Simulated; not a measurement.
# GeAuAs2O8PbLi3, r2SCAN: a self-consistent calculation at fixed positions

Program: an electronic-structure code (development build), plane waves with its own PAW datasets. The cell is a stack of two films. It was generated, and needn't be a real material.

## Input

Lengths are in Å, energies in eV and positions fractional. Keys for the starting density, mixing and convergence are left out.

```yaml
crystal:
  lattice:
    - [4.701247, -0.014303, -0.008847]
    - [2.161258, -4.140834, -0.00866]
    - [-0.022739, 0.013361, 12.286395]
  atoms:
    - { symbol: Ge, position: [0.004317, 0.1423, 0.176407] }
    - { symbol: Au, position: [0.023442, 0.173367, 0.485863] }
    - { symbol: As, position: [0.332116, 0.485774, 0.061761] }
    - { symbol: As, position: [0.630813, 0.791111, 0.304489] }
    - { symbol: O, position: [0.221223, 0.378261, 0.157469] }
    - { symbol: O, position: [0.769785, 0.896628, 0.214024] }
    - { symbol: O, position: [0.342213, 0.492254, 0.550894] }
    - { symbol: O, position: [0.726256, 0.845663, 0.41794] }
    - { symbol: O, position: [0.236567, 0.84489, 0.075838] }
    - { symbol: O, position: [0.26056, 0.935131, 0.293124] }
    - { symbol: O, position: [0.762894, 0.424796, 0.297914] }
    - { symbol: O, position: [0.714577, 0.354962, 0.071709] }
    - { symbol: Pb, position: [0.716405, 0.316432, 0.913282] }
    - { symbol: Li, position: [0.041802, 0.648971, 0.745411] }
    - { symbol: Li, position: [0.686446, 0.32109, 0.676307] }
    - { symbol: Li, position: [0.365595, 0.00117, 0.83644] }
kpoints:
  mp_grid: { grid: [4, 4, 2], shift: [0.0, 0.5, 0.0] }
magnetization:
  spin_polarized: false
scf:
  occupations: { method: cold, width: 0.1773 }
  lower_state_search: "off"
hamiltonian:
  pseudopotentials: { kind: paw }
  xc: r2scan
basis:
  ecutwfc: 500
```

## Result

- Free energy: -44261.8589 eV per cell, -2766.3662 eV per atom (its zero depends on the PAW datasets)
- Energy extrapolated to zero smearing: -44261.8505 eV per cell
- Valence electrons: 134
- k-points at the start of the run: 16
- Spin: not polarised

Electrons near each atom are the smooth valence density's integral over a sphere (radii in Å: Ge 1.40, Au 1.40, As 1.40, O 0.95, Pb 1.40, Li 1.40). The spheres may overlap, only waves up to 11 Å⁻¹ are summed, and the values aren't ionic charges.

| Atom | Electrons |
|---|---|
| Ge 1 | 14.77 |
| Au 2 | 17.37 |
| As 3 | 18.41 |
| As 4 | 19.93 |
| O 5 | 6.23 |
| O 6 | 6.19 |
| O 7 | 5.30 |
| O 8 | 5.97 |
| O 9 | 6.15 |
| O 10 | 6.09 |
| O 11 | 6.09 |
| O 12 | 6.16 |
| Pb 13 | 12.39 |
| Li 14 | 2.38 |
| Li 15 | 2.62 |
| Li 16 | 2.57 |

Long-wave Fourier components of the smooth valence density, as its integral over the cell times exp(-iG·r), in electrons:

| h k l | d, Å | Re | Im |
|---|---|---|---|
| 0 0 1 | 12.286 | 8.65 | -46.6 |
| 0 0 2 | 6.143 | 6.12 | -6.21 |
| 1 0 0 | 4.161 | 6.62 | 5.97 |
| 0 1 0 | 4.134 | -1.05 | -16.7 |
| 0 0 3 | 4.095 | -12.7 | 0.10 |
| 1 1 0 | 4.011 | 19.1 | -18.6 |
| 1 0 -1 | 3.944 | -14.0 | -1.88 |
| 1 0 1 | 3.938 | -7.03 | -10.1 |
| 0 1 -1 | 3.921 | -23.7 | 4.59 |
| 0 1 1 | 3.916 | -7.58 | -18.2 |
| 1 1 -1 | 3.818 | 31.6 | 5.69 |
| 1 1 1 | 3.808 | 3.74 | 20.8 |
| 1 0 -2 | 3.449 | 28.4 | -4.97 |
| 1 0 2 | 3.442 | -22.5 | -21.9 |

This state isn't known to be the ground state.
